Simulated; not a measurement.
# Pb2Ti2O6, r2SCAN +U: a self-consistent calculation at fixed positions

Program: an electronic-structure code (development build), plane waves with its own PAW datasets. The cell matches entry 2107527 of the Crystallography Open Database, at 1.042 times its volume per atom.

## Input

Lengths are in Å, energies in eV and positions fractional. Keys for the starting density, mixing and convergence are left out.

```yaml
crystal:
  lattice:
    - [4.00236654, 4.00236654, 0.0]
    - [0.0, 4.00236654, 4.08236521]
    - [4.00236654, 0.0, 4.08236521]
  atoms:
    - { symbol: Pb, position: [0.0, 0.0, 0.0] }
    - { symbol: Pb, position: [0.5, 0.5, 0.5] }
    - { symbol: Ti, position: [0.2385, 0.2615, 0.2615] }
    - { symbol: Ti, position: [0.7385, 0.7615, 0.7615] }
    - { symbol: O, position: [0.467, 0.033, 0.033] }
    - { symbol: O, position: [0.967, 0.533, 0.533] }
    - { symbol: O, position: [0.4665, 0.5335, 0.0335] }
    - { symbol: O, position: [0.9665, 0.0335, 0.5335] }
    - { symbol: O, position: [0.4665, 0.0335, 0.5335] }
    - { symbol: O, position: [0.9665, 0.5335, 0.0335] }
kpoints:
  mp_grid: { grid: [4, 4, 4], shift: [0.0, 0.0, 0.0] }
magnetization:
  spin_polarized: true
scf:
  occupations: { method: fermi_dirac }
hamiltonian:
  pseudopotentials: { kind: paw }
  xc: r2scan
  hubbard:
    projectors: all-electron-ortho-atomic
    sites: [{ species: Ti, l: d, u_eff: 3.84 }]
basis:
  ecutwfc: 500
```

## Result

- Free energy: -32265.0988 eV per cell, -3226.5099 eV per atom (its zero depends on the PAW datasets)
- Energy extrapolated to zero smearing: -32265.0988 eV per cell
- Valence electrons: 88
- k-points at the start of the run: 13
- Spin: collinear, with every site's spin moment under 0.01 μB

Electrons near each atom are the smooth valence density's integral over a sphere (radii in Å: Pb 1.40, Ti 1.40, O 0.95). The spheres may overlap, only waves up to 11 Å⁻¹ are summed, and the values aren't ionic charges.

| Atom | Electrons |
|---|---|
| Pb 1 | 11.75 |
| Pb 2 | 11.75 |
| Ti 3 | 11.51 |
| Ti 4 | 11.51 |
| O 5 | 5.72 |
| O 6 | 5.72 |
| O 7 | 5.72 |
| O 8 | 5.72 |
| O 9 | 5.72 |
| O 10 | 5.72 |

Long-wave Fourier components of the smooth valence density, as its integral over the cell times exp(-iG·r), in electrons:

| h k l | d, Å | Re | Im |
|---|---|---|---|
| 0 1 1 | 4.082 | -7.47 | 6.71 |
| 1 0 1 | 4.002 | -8.55 | 0.00 |
| 1 1 0 | 4.002 | -8.55 | 0.00 |
| 1 0 -1 | 2.858 | 19.5 | -1.60 |
| 1 1 2 | 2.858 | 19.5 | 1.60 |
| 1 2 1 | 2.858 | 19.5 | 1.60 |
| 1 -1 0 | 2.858 | 19.5 | -1.60 |
| 0 1 -1 | 2.830 | 18.7 | 0.00 |
| 2 1 1 | 2.830 | 18.7 | 0.00 |
| 0 0 2 | 2.326 | 20.0 | -7.44 |
| 0 2 0 | 2.326 | 20.0 | -7.44 |
| 2 0 0 | 2.326 | 20.0 | 7.44 |
| 2 2 2 | 2.326 | 20.0 | -7.44 |
| 0 2 2 | 2.041 | 30.8 | -16.8 |

This state isn't known to be the ground state.
